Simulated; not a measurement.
# ThPd2Si2, PBE0: a self-consistent calculation at fixed positions

Program: an electronic-structure code (development build), plane waves with its own PAW datasets. The cell is a known structure type with other elements put in, at an estimated volume. It was generated, and needn't be a real material.

## Input

Lengths are in Å, energies in eV and positions fractional. Keys for the starting density, mixing and convergence are left out.

```yaml
crystal:
  lattice:
    - [0.0, 4.200091, 0.0]
    - [4.200091, 0.0, 0.0]
    - [2.100046, 2.100046, -4.842942]
  atoms:
    - { symbol: Th, position: [0.0, 0.0, 0.0] }
    - { symbol: Pd, position: [0.75, 0.25, 0.5] }
    - { symbol: Pd, position: [0.25, 0.75, 0.5] }
    - { symbol: Si, position: [0.375, 0.375, 0.25] }
    - { symbol: Si, position: [0.625, 0.625, 0.75] }
kpoints:
  mp_grid: { grid: [3, 3, 3], shift: [0, 0, 0] }
magnetization:
  spin_polarized: false
scf:
  occupations: { method: fermi_dirac }
hamiltonian:
  pseudopotentials: { kind: paw }
  xc: pbe0
basis:
  ecutwfc: 420
```

## Result

The hybrid ran on the mesh above. Its free energy and density were then corrected to a 5×5×4 mesh, by adding the change that a PBE run showed between the two meshes.

- Free energy: -28459.9223 eV per cell, -5691.9845 eV per atom (its zero depends on the PAW datasets)
- Valence electrons: 56
- k-points at the start of the run: 6
- Spin: not polarised

Electrons near each atom are the smooth valence density's integral over a sphere (radii in Å: Th 1.40, Pd 1.40, Si 1.40). The spheres may overlap, only waves up to 11 Å⁻¹ are summed, and the values aren't ionic charges.

| Atom | Electrons |
|---|---|
| Th 1 | 8.46 |
| Pd 2 | 17.73 |
| Pd 3 | 17.73 |
| Si 4 | 3.79 |
| Si 5 | 3.79 |

Long-wave Fourier components of the smooth valence density, as its integral over the cell times exp(-iG·r), in electrons:

| h k l | d, Å | Re | Im |
|---|---|---|---|
| 0 0 1 | 4.843 | -22.7 | 0.00 |
| 0 1 0 | 3.853 | 3.07 | 0.00 |
| 0 1 1 | 3.853 | 3.07 | 0.00 |
| 1 0 0 | 3.853 | 3.07 | 0.00 |
| 1 0 1 | 3.853 | 3.07 | 0.00 |
| 1 1 1 | 2.970 | -17.5 | 0.00 |
| 1 -1 0 | 2.970 | -17.5 | 0.00 |
| 0 1 2 | 2.560 | 3.32 | 0.00 |
| 0 1 -1 | 2.560 | 3.33 | 0.00 |
| 1 0 2 | 2.560 | 3.32 | 0.00 |
| 1 0 -1 | 2.560 | 3.33 | 0.00 |
| 1 1 2 | 2.532 | 22.4 | 0.00 |
| 1 -1 1 | 2.532 | 22.4 | 0.00 |
| 1 -1 -1 | 2.532 | 22.4 | 0.00 |

This state isn't known to be the ground state.
